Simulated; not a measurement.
# O4Ru2, PBE: a self-consistent calculation at fixed positions

Program: an electronic-structure code (development build), plane waves with its own PAW datasets. The cell is a known structure type with other elements put in, then strained and with its atoms displaced. It was generated, and needn't be a real material.

## Input

Lengths are in Å, energies in eV and positions fractional. Keys for the starting density, mixing and convergence are left out.

```yaml
crystal:
  lattice:
    - [4.598755, -0.01351, -0.068456]
    - [-0.01351, 4.451902, -0.273661]
    - [-0.047121, -0.188375, 3.148911]
  atoms:
    - { symbol: O, position: [0.294577, 0.32655, 0.996824] }
    - { symbol: O, position: [0.193388, 0.817245, 0.493382] }
    - { symbol: O, position: [0.6935, 0.69835, 0.996466] }
    - { symbol: O, position: [0.800174, 0.195324, 0.511165] }
    - { symbol: Ru, position: [0.997835, 0.996089, 0.026093] }
    - { symbol: Ru, position: [0.49113, 0.486278, 0.517361] }
kpoints:
  mp_grid: { grid: [4, 4, 6], shift: [0.0, 0.5, 0.5] }
magnetization:
  spin_polarized: false
scf:
  occupations: { method: fermi_dirac }
  lower_state_search: "off"
hamiltonian:
  pseudopotentials: { kind: paw }
  xc: pbe
basis:
  ecutwfc: 420
```

## Result

- Free energy: -14022.7612 eV per cell, -2337.1269 eV per atom (its zero depends on the PAW datasets)
- Energy extrapolated to zero smearing: -14022.6933 eV per cell
- Valence electrons: 56
- k-points at the start of the run: 48
- Spin: not polarised

Electrons near each atom are the smooth valence density's integral over a sphere (radii in Å: O 0.95, Ru 1.40). The spheres may overlap, only waves up to 11 Å⁻¹ are summed, and the values aren't ionic charges.

| Atom | Electrons |
|---|---|
| O 1 | 5.74 |
| O 2 | 5.70 |
| O 3 | 5.72 |
| O 4 | 5.72 |
| Ru 5 | 15.74 |
| Ru 6 | 15.81 |

Long-wave Fourier components of the smooth valence density, as the integral over the cell of the density times exp(-iG·r), in electrons:

| h k l | d, Å | Re | Im |
|---|---|---|---|
| 1 0 0 | 4.597 | 0.21 | -0.58 |
| 0 1 0 | 4.428 | -0.13 | -0.58 |
| 1 -1 0 | 3.203 | 22.1 | 0.22 |
| 1 1 0 | 3.175 | 22.0 | 1.89 |
| 0 0 1 | 3.130 | -0.07 | -0.21 |
| 0 1 -1 | 2.716 | 10.3 | 3.72 |
| 1 0 -1 | 2.625 | 11.7 | 2.73 |
| 1 0 1 | 2.551 | 10.6 | -1.80 |
| 0 1 1 | 2.422 | 9.80 | -0.93 |
| 1 1 -1 | 2.360 | -12.6 | 0.06 |
| 1 -1 1 | 2.317 | 12.0 | 0.98 |
| 2 0 0 | 2.299 | 3.04 | 0.35 |
| 0 2 0 | 2.214 | 3.94 | 2.62 |
| 1 -1 -1 | 2.168 | 11.6 | 1.48 |

This state isn't known to be the ground state.
